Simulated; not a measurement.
# Mg2Sb2Sr, a composed functional: a self-consistent calculation at fixed positions

Program: an electronic-structure code (development build), plane waves with its own PAW datasets. The cell is a slab in vacuum. It was generated, and needn't be a real material.

## Input

Lengths are in Å, energies in eV and positions fractional. Keys for the starting density, mixing and convergence are left out.

```yaml
crystal:
  lattice:
    - [4.646186, 0.0, 0.0]
    - [-0.120078, 7.702368, 0.0]
    - [0.0, 0.0, 19.85300758]
  atoms:
    - { symbol: Mg, position: [0.563077, 0.589592, 0.42814672] }
    - { symbol: Mg, position: [0.128003, 0.349218, 0.49503014] }
    - { symbol: Sb, position: [0.554876, 0.249482, 0.43472188] }
    - { symbol: Sb, position: [0.052832, 0.744717, 0.50558222] }
    - { symbol: Sr, position: [0.619347, 0.998867, 0.57185328] }
kpoints:
  mp_grid: { grid: [4, 3, 1], shift: [0.5, 0.5, 0.0] }
magnetization:
  spin_polarized: false
scf:
  occupations: { method: fermi_dirac }
  lower_state_search: "off"
hamiltonian:
  pseudopotentials: { kind: paw }
  xc: { exchange: slater, correlation: pbe }
efield:
  axis: 3
  dipole_correction: true
basis:
  ecutwfc: 420
```

## Result

- Free energy: -19733.4407 eV per cell, -3946.6881 eV per atom (its zero depends on the PAW datasets)
- Energy extrapolated to zero smearing: -19733.4229 eV per cell
- Valence electrons: 60
- k-points at the start of the run: 6
- Spin: not polarised

Electrons near each atom are the smooth valence density's integral over a sphere (radii in Å: Mg 1.40, Sb 1.40, Sr 1.40). The spheres may overlap, only waves up to 11 Å⁻¹ are summed, and the values aren't ionic charges.

| Atom | Electrons |
|---|---|
| Mg 1 | 8.83 |
| Mg 2 | 8.98 |
| Sb 3 | 13.21 |
| Sb 4 | 13.09 |
| Sr 5 | 7.99 |

Long-wave Fourier components of the smooth valence density, as its integral over the cell times exp(-iG·r), in electrons:

| h k l | d, Å | Re | Im |
|---|---|---|---|
| 0 0 1 | 19.853 | -56.0 | -5.84 |
| 0 0 2 | 9.927 | 45.2 | 10.4 |
| 0 1 0 | 7.702 | -5.18 | -2.50 |
| 0 1 1 | 7.181 | 1.04 | 8.70 |
| 0 1 -1 | 7.181 | 9.43 | -5.05 |
| 0 0 3 | 6.618 | -30.7 | -12.8 |
| 0 1 2 | 6.085 | 2.13 | -12.0 |
| 0 1 -2 | 6.085 | -12.8 | 11.9 |
| 0 1 3 | 5.019 | -3.97 | 12.0 |
| 0 1 -3 | 5.019 | 14.5 | -16.4 |
| 0 0 4 | 4.963 | 16.3 | 12.7 |
| 1 0 0 | 4.646 | -6.61 | 1.86 |
| 1 0 1 | 4.523 | 5.40 | 4.96 |
| 1 0 -1 | 4.523 | 3.53 | -6.50 |

This state isn't known to be the ground state.
